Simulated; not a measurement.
# ScS2Ca, PBE: a self-consistent calculation at fixed positions

Program: an electronic-structure code (development build), plane waves with its own PAW datasets. The cell is a known structure type with other elements put in, then strained and with its atoms displaced. It was generated, and needn't be a real material.

## Input

Lengths are in Å, energies in eV and positions fractional. Keys for the starting density, mixing and convergence are left out.

```yaml
crystal:
  lattice:
    - [3.730602, -0.059346, 0.038815]
    - [-1.916697, 3.320237, -0.049026]
    - [0.064908, -0.057192, 6.293782]
  atoms:
    - { symbol: Sc, position: [0.06181, 0.115116, 0.017146] }
    - { symbol: S, position: [0.321693, 0.671112, 0.220562] }
    - { symbol: S, position: [0.581422, 0.338894, 0.754523] }
    - { symbol: Ca, position: [0.003599, 0.023679, 0.530776] }
kpoints:
  mp_grid: { grid: [6, 6, 3], shift: [0.5, 0.0, 0.5] }
magnetization:
  spin_polarized: false
scf:
  occupations: { method: fermi_dirac }
  lower_state_search: "off"
hamiltonian:
  pseudopotentials: { kind: paw }
  xc: pbe
basis:
  ecutwfc: 420
```

## Result

- Free energy: -5762.7415 eV per cell, -1440.6854 eV per atom (its zero depends on the PAW datasets)
- Energy extrapolated to zero smearing: -5762.7072 eV per cell
- Valence electrons: 33
- k-points at the start of the run: 54
- Spin: not polarised

Electrons near each atom are the smooth valence density's integral over a sphere (radii in Å: Sc 1.40, S 1.32, Ca 1.40). The spheres may overlap, only waves up to 11 Å⁻¹ are summed, and the values aren't ionic charges.

| Atom | Electrons |
|---|---|
| Sc 1 | 9.92 |
| S 2 | 5.55 |
| S 3 | 5.60 |
| Ca 4 | 8.78 |

Long-wave Fourier components of the smooth valence density, as its integral over the cell times exp(-iG·r), in electrons:

| h k l | d, Å | Re | Im |
|---|---|---|---|
| 0 0 1 | 6.292 | 2.13 | 0.71 |
| 0 1 0 | 3.289 | 8.04 | -5.41 |
| 1 -1 0 | 3.288 | 10.9 | 2.43 |
| 1 0 0 | 3.201 | 8.27 | -3.96 |
| 0 0 2 | 3.146 | 6.15 | -4.57 |
| 1 -1 1 | 2.947 | 4.97 | 3.75 |
| 0 1 -1 | 2.936 | -5.21 | -3.39 |
| 0 1 1 | 2.894 | 3.02 | -2.51 |
| 1 -1 -1 | 2.883 | -4.45 | -0.34 |
| 1 0 1 | 2.863 | -3.55 | -3.31 |
| 1 0 -1 | 2.843 | 3.57 | -1.89 |
| 1 -1 2 | 2.304 | 10.3 | 0.12 |
| 0 1 -2 | 2.294 | 9.33 | -1.54 |
| 1 0 2 | 2.254 | 9.02 | -3.73 |

This state isn't known to be the ground state.
